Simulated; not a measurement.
# LiBrCu2, PBE: a self-consistent calculation at fixed positions

Program: an electronic-structure code (development build), plane waves with its own PAW datasets. The cell is a known structure type with other elements put in, then strained and with its atoms displaced. It was generated, and needn't be a real material.

## Input

Lengths are in Å, energies in eV and positions fractional. Keys for the starting density, mixing and convergence are left out.

```yaml
crystal:
  lattice:
    - [0.020948, 3.199215, 3.263135]
    - [3.132446, 0.056848, 3.227235]
    - [3.192862, 3.223732, -0.003568]
  atoms:
    - { symbol: Li, position: [0.461615, 0.522512, 0.457022] }
    - { symbol: Br, position: [0.030204, 0.05454, 0.938997] }
    - { symbol: Cu, position: [0.17891, 0.288049, 0.145664] }
    - { symbol: Cu, position: [0.813954, 0.826164, 0.647259] }
kpoints:
  mp_grid: { grid: [5, 5, 5], shift: [0.5, 0.0, 0.5] }
magnetization:
  spin_polarized: false
scf:
  occupations: { method: fermi_dirac }
  lower_state_search: "off"
hamiltonian:
  pseudopotentials: { kind: paw }
  xc: pbe
basis:
  ecutwfc: 420
```

## Result

- Free energy: -16236.6321 eV per cell, -4059.1580 eV per atom (its zero depends on the PAW datasets)
- Energy extrapolated to zero smearing: -16236.6195 eV per cell
- Valence electrons: 48
- k-points at the start of the run: 63
- Spin: not polarised

Electrons near each atom are the smooth valence density's integral over a sphere (radii in Å: Li 1.40, Br 1.40, Cu 1.40). The spheres may overlap, only waves up to 11 Å⁻¹ are summed, and the values aren't ionic charges.

| Atom | Electrons |
|---|---|
| Li 1 | 2.80 |
| Br 2 | 6.17 |
| Cu 3 | 18.52 |
| Cu 4 | 18.31 |

Long-wave Fourier components of the smooth valence density, as its integral over the cell times exp(-iG·r), in electrons:

| h k l | d, Å | Re | Im |
|---|---|---|---|
| 0 0 1 | 3.722 | 1.67 | 1.00 |
| 1 1 1 | 3.716 | -13.9 | -6.42 |
| 1 0 0 | 3.682 | 14.7 | -0.90 |
| 0 1 0 | 3.628 | 5.02 | -2.28 |
| 1 1 0 | 3.247 | -19.7 | 7.10 |
| 1 0 1 | 3.182 | -16.6 | -15.4 |
| 0 1 1 | 3.151 | -23.3 | -8.14 |
| 2 1 1 | 2.284 | 15.8 | 5.08 |
| 1 0 -1 | 2.276 | 21.2 | -14.2 |
| 1 1 2 | 2.268 | 14.7 | 18.7 |
| 0 1 -1 | 2.261 | 15.6 | -22.5 |
| 1 2 1 | 2.247 | 22.1 | -1.12 |
| 1 -1 0 | 2.211 | 24.3 | 9.46 |
| 2 1 0 | 1.956 | -18.5 | 4.77 |

This state isn't known to be the ground state.
